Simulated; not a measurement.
# Sr4Zn4As6, r2SCAN: a self-consistent calculation at fixed positions

Program: an electronic-structure code (development build), plane waves with its own PAW datasets. The cell is strained, with displaced atoms. It was generated, and needn't be a real material.

## Input

Lengths are in Å, energies in eV and positions fractional. Keys for the starting density, mixing and convergence are left out.

```yaml
crystal:
  lattice:
    - [-0.002251, 4.189987, -0.037102]
    - [7.853828, -2.099261, 0.022803]
    - [-1.007251, 2.179179, -9.233895]
  atoms:
    - { symbol: Sr, position: [0.329368, 0.870251, 0.349856] }
    - { symbol: Sr, position: [0.72294, 0.152409, 0.675774] }
    - { symbol: Sr, position: [0.352318, 0.752113, 0.968739] }
    - { symbol: Sr, position: [0.626308, 0.274185, 0.034141] }
    - { symbol: Zn, position: [0.008389, 0.729224, 0.678726] }
    - { symbol: Zn, position: [0.972841, 0.22073, 0.321145] }
    - { symbol: Zn, position: [0.383581, 0.479482, 0.652021] }
    - { symbol: Zn, position: [0.590949, 0.514071, 0.329318] }
    - { symbol: As, position: [0.061152, 0.010923, 0.880317] }
    - { symbol: As, position: [0.900766, 0.97442, 0.145911] }
    - { symbol: As, position: [0.219546, 0.528356, 0.199338] }
    - { symbol: As, position: [0.872632, 0.479794, 0.788185] }
    - { symbol: As, position: [0.405956, 0.28088, 0.464699] }
    - { symbol: As, position: [0.712218, 0.777503, 0.524124] }
kpoints:
  mp_grid: { grid: [5, 3, 2], shift: [0.0, 0.0, 0.0] }
magnetization:
  spin_polarized: false
scf:
  occupations: { method: cold, width: 0.0278 }
  lower_state_search: "off"
hamiltonian:
  pseudopotentials: { kind: paw }
  xc: r2scan
basis:
  ecutwfc: 500
```

## Result

- Free energy: -56720.4988 eV per cell, -4051.4642 eV per atom (its zero depends on the PAW datasets)
- Energy extrapolated to zero smearing: -56720.4988 eV per cell
- Valence electrons: 178
- k-points at the start of the run: 16
- Spin: not polarised

Electrons near each atom are the smooth valence density's integral over a sphere (radii in Å: Sr 1.40, Zn 1.40, As 1.40). The spheres may overlap, only waves up to 11 Å⁻¹ are summed, and the values aren't ionic charges.

| Atom | Electrons |
|---|---|
| Sr 1 | 8.24 |
| Sr 2 | 8.17 |
| Sr 3 | 8.10 |
| Sr 4 | 8.08 |
| Zn 5 | 11.48 |
| Zn 6 | 11.39 |
| Zn 7 | 11.67 |
| Zn 8 | 11.60 |
| As 9 | 14.23 |
| As 10 | 14.31 |
| As 11 | 14.38 |
| As 12 | 14.54 |
| As 13 | 14.53 |
| As 14 | 14.35 |

Long-wave Fourier components of the smooth valence density, as its integral over the cell times exp(-iG·r), in electrons:

| h k l | d, Å | Re | Im |
|---|---|---|---|
| 0 0 1 | 9.214 | -14.8 | -2.43 |
| 0 1 0 | 7.806 | -12.3 | 1.08 |
| 0 1 -1 | 6.305 | 24.3 | 3.91 |
| 0 1 1 | 5.659 | 6.88 | -2.46 |
| 0 0 2 | 4.607 | -15.6 | 0.15 |
| 0 1 -2 | 4.172 | 8.80 | -4.02 |
| 1 -1 1 | 3.990 | 7.10 | -5.75 |
| 1 0 0 | 3.962 | 10.3 | 4.24 |
| 1 0 1 | 3.944 | 12.7 | 5.50 |
| 1 -1 0 | 3.914 | 22.1 | 2.57 |
| 0 2 0 | 3.903 | 9.62 | 6.64 |
| 0 1 2 | 3.791 | 33.8 | 6.55 |
| 0 2 -1 | 3.743 | 27.0 | -2.83 |
| 0 2 1 | 3.461 | 32.2 | -6.57 |

This state isn't known to be the ground state.
